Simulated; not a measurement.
# Pb3Ba2, PBE: a self-consistent calculation at fixed positions

Program: an electronic-structure code (development build), plane waves with its own PAW datasets. The cell is a known structure type with other elements put in, at an estimated volume. It was generated, and needn't be a real material.

## Input

Lengths are in Å, energies in eV and positions fractional. Keys for the starting density, mixing and convergence are left out.

```yaml
crystal:
  lattice:
    - [-2.386889, 3.957344, 4.944575]
    - [4.773778, 0.0, 0.0]
    - [2.386889, 3.957344, -4.944575]
  atoms:
    - { symbol: Pb, position: [0.0, 0.0, 0.0] }
    - { symbol: Pb, position: [0.7032, 0.5, 0.7032] }
    - { symbol: Pb, position: [0.2968, 0.5, 0.2968] }
    - { symbol: Ba, position: [0.7245, 0.2245, 0.2755] }
    - { symbol: Ba, position: [0.2755, 0.7755, 0.7245] }
kpoints:
  mp_grid: { grid: [3, 4, 3], shift: [0.0, 0.0, 0.0] }
magnetization:
  spin_polarized: false
scf:
  occupations: { method: fermi_dirac }
  lower_state_search: "off"
hamiltonian:
  pseudopotentials: { kind: paw }
  xc: pbe
basis:
  ecutwfc: 420
```

## Result

- Free energy: -47620.3664 eV per cell, -9524.0733 eV per atom (its zero depends on the PAW datasets)
- Energy extrapolated to zero smearing: -47620.2860 eV per cell
- Valence electrons: 62
- k-points at the start of the run: 14
- Spin: not polarised

Electrons near each atom are the smooth valence density's integral over a sphere (radii in Å: Pb 1.40, Ba 1.40). The spheres may overlap, only waves up to 11 Å⁻¹ are summed, and the values aren't ionic charges.

| Atom | Electrons |
|---|---|
| Pb 1 | 12.02 |
| Pb 2 | 12.08 |
| Pb 3 | 12.08 |
| Ba 4 | 7.38 |
| Ba 5 | 7.38 |

Long-wave Fourier components of the smooth valence density, as its integral over the cell times exp(-iG·r), in electrons:

| h k l | d, Å | Re | Im |
|---|---|---|---|
| 0 0 1 | 6.179 | 2.62 | 0.00 |
| 1 0 0 | 6.179 | 2.62 | 0.00 |
| 1 0 -1 | 4.945 | 20.4 | 0.00 |
| 0 1 0 | 4.299 | -8.36 | 0.00 |
| 1 -1 -1 | 4.299 | -8.35 | 0.00 |
| 0 1 1 | 4.088 | 4.83 | 0.00 |
| 1 -1 0 | 4.088 | 4.83 | 0.00 |
| 1 0 1 | 3.957 | 3.86 | 0.00 |
| 0 1 -1 | 3.151 | 19.4 | 0.00 |
| 1 1 0 | 3.151 | 19.4 | 0.00 |
| 1 -1 -2 | 3.151 | 19.4 | 0.00 |
| 2 -1 -1 | 3.151 | 19.4 | 0.00 |
| 0 0 2 | 3.090 | -12.0 | 0.00 |
| 2 0 0 | 3.090 | -12.0 | 0.00 |

This state isn't known to be the ground state.
